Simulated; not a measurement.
# Ag6S8P2, PBE: a self-consistent calculation at fixed positions

Program: an electronic-structure code (development build), plane waves with its own PAW datasets. The cell is strained, with displaced atoms. It was generated, and needn't be a real material. It carries a charge of -2 e.

## Input

Lengths are in Å, energies in eV and positions fractional. Keys for the starting density, mixing and convergence are left out.

```yaml
crystal:
  lattice:
    - [7.710728, 0.051176, 0.013656]
    - [0.045896, 6.809264, -0.174613]
    - [0.011619, -0.165651, 6.104284]
  atoms:
    - { symbol: Ag, position: [0.006085, 0.646536, 0.126232] }
    - { symbol: Ag, position: [0.501105, 0.350528, 0.614947] }
    - { symbol: S, position: [0.00216, 0.301898, 0.284523] }
    - { symbol: S, position: [0.505241, 0.700755, 0.788126] }
    - { symbol: S, position: [0.998857, 0.581526, 0.731648] }
    - { symbol: S, position: [0.489178, 0.429676, 0.224191] }
    - { symbol: S, position: [0.70912, 0.851392, 0.200096] }
    - { symbol: S, position: [0.767096, 0.161984, 0.693656] }
    - { symbol: S, position: [0.285114, 0.835344, 0.213257] }
    - { symbol: S, position: [0.225057, 0.150902, 0.697683] }
    - { symbol: Ag, position: [0.724273, 0.201025, 0.0719] }
    - { symbol: Ag, position: [0.772842, 0.808316, 0.566462] }
    - { symbol: Ag, position: [0.270974, 0.195479, 0.071883] }
    - { symbol: Ag, position: [0.232389, 0.793314, 0.567724] }
    - { symbol: P, position: [0.995545, 0.306788, 0.60051] }
    - { symbol: P, position: [0.498313, 0.699892, 0.087748] }
kpoints:
  mp_grid: { grid: [3, 3, 3], shift: [0.5, 0.0, 0.0] }
magnetization:
  spin_polarized: false
scf:
  occupations: { method: fermi_dirac }
  lower_state_search: "off"
hamiltonian:
  pseudopotentials: { kind: paw }
  xc: pbe
total_charge: -2
basis:
  ecutwfc: 420
```

## Result

- Free energy: -54250.5170 eV per cell, -3390.6573 eV per atom (its zero depends on the PAW datasets)
- Energy extrapolated to zero smearing: -54250.4233 eV per cell
- Valence electrons: 174
- k-points at the start of the run: 14
- Spin: not polarised

Electrons near each atom are the smooth valence density's integral over a sphere (radii in Å: Ag 1.40, S 1.32, P 1.39). The spheres may overlap, only waves up to 11 Å⁻¹ are summed, and the values aren't ionic charges.

| Atom | Electrons |
|---|---|
| Ag 1 | 18.13 |
| Ag 2 | 18.16 |
| S 3 | 5.74 |
| S 4 | 5.87 |
| S 5 | 5.69 |
| S 6 | 5.65 |
| S 7 | 5.67 |
| S 8 | 5.66 |
| S 9 | 5.78 |
| S 10 | 5.60 |
| Ag 11 | 18.22 |
| Ag 12 | 18.23 |
| Ag 13 | 18.24 |
| Ag 14 | 18.28 |
| P 15 | 5.75 |
| P 16 | 6.18 |

Long-wave Fourier components of the smooth valence density, as the integral over the cell of the density times exp(-iG·r), in electrons:

| h k l | d, Å | Re | Im |
|---|---|---|---|
| 1 0 0 | 7.710 | -1.81 | -0.87 |
| 0 1 0 | 6.802 | -2.34 | 0.18 |
| 0 0 1 | 6.098 | -1.41 | -1.73 |
| 1 1 0 | 5.135 | 0.44 | 22.4 |
| 1 -1 0 | 5.067 | -2.51 | -19.4 |
| 1 0 1 | 4.793 | 4.68 | -11.9 |
| 1 0 -1 | 4.773 | 6.89 | 11.0 |
| 0 1 -1 | 4.664 | 2.65 | -25.7 |
| 0 1 1 | 4.426 | -2.99 | -24.8 |
| 1 1 -1 | 4.002 | -13.6 | -11.0 |
| 1 -1 1 | 3.980 | -12.1 | 9.14 |
| 1 1 1 | 3.858 | -12.6 | 7.67 |
| 2 0 0 | 3.855 | -21.0 | -1.40 |
| 1 -1 -1 | 3.819 | -12.4 | -10.0 |

This state isn't known to be the ground state.
